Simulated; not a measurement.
# TeRb2Cl6, a composed functional: a self-consistent calculation at fixed positions

Program: an electronic-structure code (development build), plane waves with its own PAW datasets. The cell is a slab in vacuum. It was generated, and needn't be a real material.

## Input

Lengths are in Å, energies in eV and positions fractional. Keys for the starting density, mixing and convergence are left out.

```yaml
crystal:
  lattice:
    - [7.198806, 0.0, 0.0]
    - [-3.622749, -6.390768, 0.0]
    - [0.0, 0.0, 20.11773762]
  atoms:
    - { symbol: Te, position: [0.165145, 0.866274, 0.50429504] }
    - { symbol: Rb, position: [0.484786, 0.529618, 0.57383822] }
    - { symbol: Rb, position: [0.828783, 0.171001, 0.42251272] }
    - { symbol: Cl, position: [0.320235, 0.170525, 0.43388197] }
    - { symbol: Cl, position: [0.469042, 0.001948, 0.57748728] }
    - { symbol: Cl, position: [0.977826, 0.519422, 0.57390386] }
    - { symbol: Cl, position: [0.853548, 0.69691, 0.43109865] }
    - { symbol: Cl, position: [0.977621, 0.999795, 0.56561454] }
    - { symbol: Cl, position: [0.327839, 0.681827, 0.43271131] }
kpoints:
  mp_grid: { grid: [3, 3, 1], shift: [0.0, 0.0, 0.0] }
magnetization:
  spin_polarized: false
scf:
  occupations: { method: fermi_dirac }
  lower_state_search: "off"
hamiltonian:
  pseudopotentials: { kind: paw }
  xc: { exchange: rpw86, correlation: pbe }
efield:
  axis: 3
  dipole_correction: true
basis:
  ecutwfc: 420
```

## Result

- Free energy: -20220.0283 eV per cell, -2246.6698 eV per atom (its zero depends on the PAW datasets)
- Energy extrapolated to zero smearing: -20220.0283 eV per cell
- Valence electrons: 76
- k-points at the start of the run: 5
- Spin: not polarised

Electrons near each atom are the smooth valence density's integral over a sphere (radii in Å: Te 1.40, Rb 1.40, Cl 1.28). The spheres may overlap, only waves up to 11 Å⁻¹ are summed, and the values aren't ionic charges.

| Atom | Electrons |
|---|---|
| Te 1 | 14.03 |
| Rb 2 | 7.41 |
| Rb 3 | 7.41 |
| Cl 4 | 6.24 |
| Cl 5 | 6.24 |
| Cl 6 | 6.18 |
| Cl 7 | 6.24 |
| Cl 8 | 6.26 |
| Cl 9 | 6.19 |

Long-wave Fourier components of the smooth valence density, as the integral over the cell of the density times exp(-iG·r), in electrons:

| h k l | d, Å | Re | Im |
|---|---|---|---|
| 0 0 1 | 20.118 | -68.8 | 0.82 |
| 0 0 2 | 10.059 | 49.8 | -1.32 |
| 0 0 3 | 6.706 | -25.2 | 1.35 |
| 0 1 0 | 6.391 | 9.85 | 12.0 |
| 1 -1 0 | 6.282 | -3.84 | -12.1 |
| 1 0 0 | 6.263 | 7.52 | -11.6 |
| 0 1 1 | 6.091 | -11.1 | -12.8 |
| 0 1 -1 | 6.091 | -8.20 | -10.5 |
| 1 -1 1 | 5.997 | 4.57 | 12.4 |
| 1 -1 -1 | 5.997 | 2.45 | 11.8 |
| 1 0 1 | 5.979 | -6.52 | 10.2 |
| 1 0 -1 | 5.979 | -8.33 | 13.0 |
| 0 1 2 | 5.394 | 11.5 | 12.8 |
| 0 1 -2 | 5.394 | 6.64 | 9.12 |

This state isn't known to be the ground state.
